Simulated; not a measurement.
# Ca4Ni4Pb2, PBE with spin-orbit coupling: a self-consistent calculation at fixed positions

Program: an electronic-structure code (development build), plane waves with its own PAW datasets. The cell is a known structure type with other elements put in, then strained and with its atoms displaced. It was generated, and needn't be a real material.

## Input

Lengths are in Å, energies in eV and positions fractional. Keys for the starting density, mixing and convergence are left out.

```yaml
crystal:
  lattice:
    - [7.766748, 0.191271, -0.061352]
    - [0.191271, 7.282467, -0.090688]
    - [-0.029198, -0.04316, 3.662032]
  atoms:
    - { symbol: Ca, position: [0.166527, 0.657911, 0.499533] }
    - { symbol: Ca, position: [0.292419, 0.175783, 0.472435] }
    - { symbol: Ca, position: [0.802021, 0.319101, 0.524195] }
    - { symbol: Ca, position: [0.665292, 0.826228, 0.49114] }
    - { symbol: Ni, position: [0.6579, 0.1331, 0.014628] }
    - { symbol: Ni, position: [0.873809, 0.597338, 0.043978] }
    - { symbol: Ni, position: [0.360389, 0.894491, 0.047912] }
    - { symbol: Ni, position: [0.149048, 0.371942, 0.007747] }
    - { symbol: Pb, position: [0.989489, 0.013999, 0.00835] }
    - { symbol: Pb, position: [0.478378, 0.530473, 0.974393] }
kpoints:
  mp_grid: { grid: [3, 3, 5], shift: [0.0, 0.0, 0.0] }
magnetization:
  noncollinear: true
  spin_orbit: true
scf:
  occupations: { method: fermi_dirac }
hamiltonian:
  pseudopotentials: { kind: paw_fr }
  xc: pbe
basis:
  ecutwfc: 420
```

## Result

- Free energy: -54518.2695 eV per cell, -5451.8270 eV per atom (its zero depends on the PAW datasets)
- Energy extrapolated to zero smearing: -54518.1737 eV per cell
- Valence electrons: 140
- k-points at the start of the run: 23
- Spin: spinor wavefunctions, with every site's spin moment under 0.01 μB

Electrons near each atom are the smooth valence density's integral over a sphere (radii in Å: Ca 1.40, Ni 1.38, Pb 1.40). The spheres may overlap, only waves up to 11 Å⁻¹ are summed, and the values aren't ionic charges.

| Atom | Electrons |
|---|---|
| Ca 1 | 8.60 |
| Ca 2 | 8.73 |
| Ca 3 | 8.69 |
| Ca 4 | 8.53 |
| Ni 5 | 17.50 |
| Ni 6 | 17.41 |
| Ni 7 | 17.44 |
| Ni 8 | 17.58 |
| Pb 9 | 12.17 |
| Pb 10 | 12.17 |

Long-wave Fourier components of the smooth valence density, as its integral over the cell times exp(-iG·r), in electrons:

| h k l | d, Å | Re | Im |
|---|---|---|---|
| 1 0 0 | 7.758 | 2.41 | -1.49 |
| 0 1 0 | 7.274 | -1.25 | -4.08 |
| 1 1 0 | 5.446 | -12.7 | -2.62 |
| 1 -1 0 | 5.177 | -16.3 | 5.30 |
| 2 0 0 | 3.879 | -13.2 | 1.26 |
| 0 0 1 | 3.661 | 50.1 | -10.1 |
| 0 2 0 | 3.637 | 9.24 | -5.30 |
| 2 1 0 | 3.497 | -24.1 | 9.90 |
| 1 2 0 | 3.359 | 27.5 | -4.61 |
| 2 -1 0 | 3.353 | 18.9 | -11.2 |
| 1 0 -1 | 3.330 | 2.80 | 0.03 |
| 0 1 -1 | 3.302 | -3.58 | -0.11 |
| 1 0 1 | 3.292 | 0.08 | -1.46 |
| 0 1 1 | 3.240 | 3.00 | -6.62 |

This state isn't known to be the ground state.
